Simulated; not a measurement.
# GeS4SrTb2, PBE: a self-consistent calculation at fixed positions

Program: an electronic-structure code (development build), plane waves with its own PAW datasets. The cell is a known structure type with other elements put in, then strained and with its atoms displaced. It was generated, and needn't be a real material.

## Input

Lengths are in Å, energies in eV and positions fractional. Keys for the starting density, mixing and convergence are left out.

```yaml
crystal:
  lattice:
    - [-3.574953, 3.458851, 4.015143]
    - [3.506876, -3.660425, 4.127817]
    - [3.706075, 3.791547, -4.185275]
  atoms:
    - { symbol: Ge, position: [0.530951, 0.533951, 0.021527] }
    - { symbol: S, position: [0.117913, 0.502425, 0.98313] }
    - { symbol: S, position: [0.448596, 0.507061, 0.608458] }
    - { symbol: S, position: [0.57056, 0.184783, 0.008527] }
    - { symbol: S, position: [0.870452, 0.864257, 0.424358] }
    - { symbol: Sr, position: [0.030532, 0.035127, 0.008783] }
    - { symbol: Tb, position: [0.793824, 0.249025, 0.499425] }
    - { symbol: Tb, position: [0.226704, 0.781145, 0.507035] }
kpoints:
  mp_grid: { grid: [4, 4, 4], shift: [0.5, 0.5, 0.5] }
magnetization:
  spin_polarized: false
scf:
  occupations: { method: fermi_dirac }
  lower_state_search: "off"
hamiltonian:
  pseudopotentials: { kind: paw }
  xc: pbe
basis:
  ecutwfc: 420
```

## Result

- Free energy: -31334.1063 eV per cell, -3916.7633 eV per atom (its zero depends on the PAW datasets)
- Energy extrapolated to zero smearing: -31333.2547 eV per cell
- Valence electrons: 86
- k-points at the start of the run: 32
- Spin: not polarised

Electrons near each atom are the smooth valence density's integral over a sphere (radii in Å: Ge 1.40, S 1.32, Sr 1.40, Tb 1.40). The spheres may overlap, only waves up to 11 Å⁻¹ are summed, and the values aren't ionic charges.

| Atom | Electrons |
|---|---|
| Ge 1 | 12.92 |
| S 2 | 5.38 |
| S 3 | 5.30 |
| S 4 | 5.38 |
| S 5 | 5.61 |
| Sr 6 | 7.95 |
| Tb 7 | 16.97 |
| Tb 8 | 17.06 |

Long-wave Fourier components of the smooth valence density, as its integral over the cell times exp(-iG·r), in electrons:

| h k l | d, Å | Re | Im |
|---|---|---|---|
| 0 1 -1 | 5.542 | -10.5 | -2.79 |
| 1 0 -1 | 5.436 | -15.4 | 0.73 |
| 0 1 0 | 5.356 | -6.05 | 0.17 |
| 1 0 0 | 5.285 | -0.10 | 1.23 |
| 0 0 1 | 5.202 | -10.6 | -0.25 |
| 1 -1 0 | 5.020 | -8.34 | 1.11 |
| 1 1 -1 | 4.068 | -17.8 | -1.29 |
| 1 -1 1 | 3.620 | 29.2 | -1.62 |
| 1 -1 -1 | 3.604 | 31.1 | 2.23 |
| 1 1 -2 | 3.277 | 39.5 | 4.88 |
| 0 2 -1 | 3.196 | 35.4 | -16.0 |
| 1 1 0 | 3.136 | 37.8 | -1.14 |
| 2 0 -1 | 3.126 | 35.8 | -16.8 |
| 0 1 -2 | 3.098 | -2.95 | -5.89 |

This state isn't known to be the ground state.
